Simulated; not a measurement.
# LuZn, LDA: a self-consistent calculation at fixed positions

Program: an electronic-structure code (development build), plane waves with its own PAW datasets. The cell is a known structure type with other elements put in, at an estimated volume. It was generated, and needn't be a real material.

## Input

Lengths are in Å, energies in eV and positions fractional. Keys for the starting density, mixing and convergence are left out.

```yaml
crystal:
  lattice:
    - [3.715036, 0.0, 0.0]
    - [0.0, 3.715036, 0.0]
    - [0.0, 0.0, 3.715036]
  atoms:
    - { symbol: Lu, position: [0.0, 0.0, 0.0] }
    - { symbol: Zn, position: [0.5, 0.5, 0.5] }
kpoints:
  mp_grid: { grid: [5, 5, 5], shift: [0.5, 0.5, 0.5] }
magnetization:
  spin_polarized: false
scf:
  occupations: { method: fermi_dirac }
  lower_state_search: "off"
hamiltonian:
  pseudopotentials: { kind: paw }
  xc: lda
basis:
  ecutwfc: 420
```

## Result

- Free energy: -17739.3195 eV per cell, -8869.6598 eV per atom (its zero depends on the PAW datasets)
- Energy extrapolated to zero smearing: -17739.2933 eV per cell
- Valence electrons: 37
- k-points at the start of the run: 10
- Spin: not polarised

Electrons near each atom are the smooth valence density's integral over a sphere (radii in Å: Lu 1.40, Zn 1.40). The spheres may overlap, only waves up to 11 Å⁻¹ are summed, and the values aren't ionic charges.

| Atom | Electrons |
|---|---|
| Lu 1 | 22.74 |
| Zn 2 | 11.17 |

Long-wave Fourier components of the smooth valence density, as its integral over the cell times exp(-iG·r), in electrons:

| h k l | d, Å | Re | Im |
|---|---|---|---|
| 0 0 1 | 3.715 | 9.65 | 0.00 |
| 0 1 0 | 3.715 | 9.65 | 0.00 |
| 1 0 0 | 3.715 | 9.65 | 0.00 |
| 0 1 1 | 2.627 | 23.5 | 0.00 |
| 0 1 -1 | 2.627 | 23.5 | 0.00 |
| 1 0 1 | 2.627 | 23.5 | 0.00 |
| 1 0 -1 | 2.627 | 23.5 | 0.00 |
| 1 1 0 | 2.627 | 23.5 | 0.00 |
| 1 -1 0 | 2.627 | 23.5 | 0.00 |
| 1 1 1 | 2.145 | 6.83 | 0.00 |
| 1 1 -1 | 2.145 | 6.83 | 0.00 |
| 1 -1 1 | 2.145 | 6.83 | 0.00 |
| 1 -1 -1 | 2.145 | 6.83 | 0.00 |
| 0 0 2 | 1.857 | 17.6 | 0.00 |

This state isn't known to be the ground state.
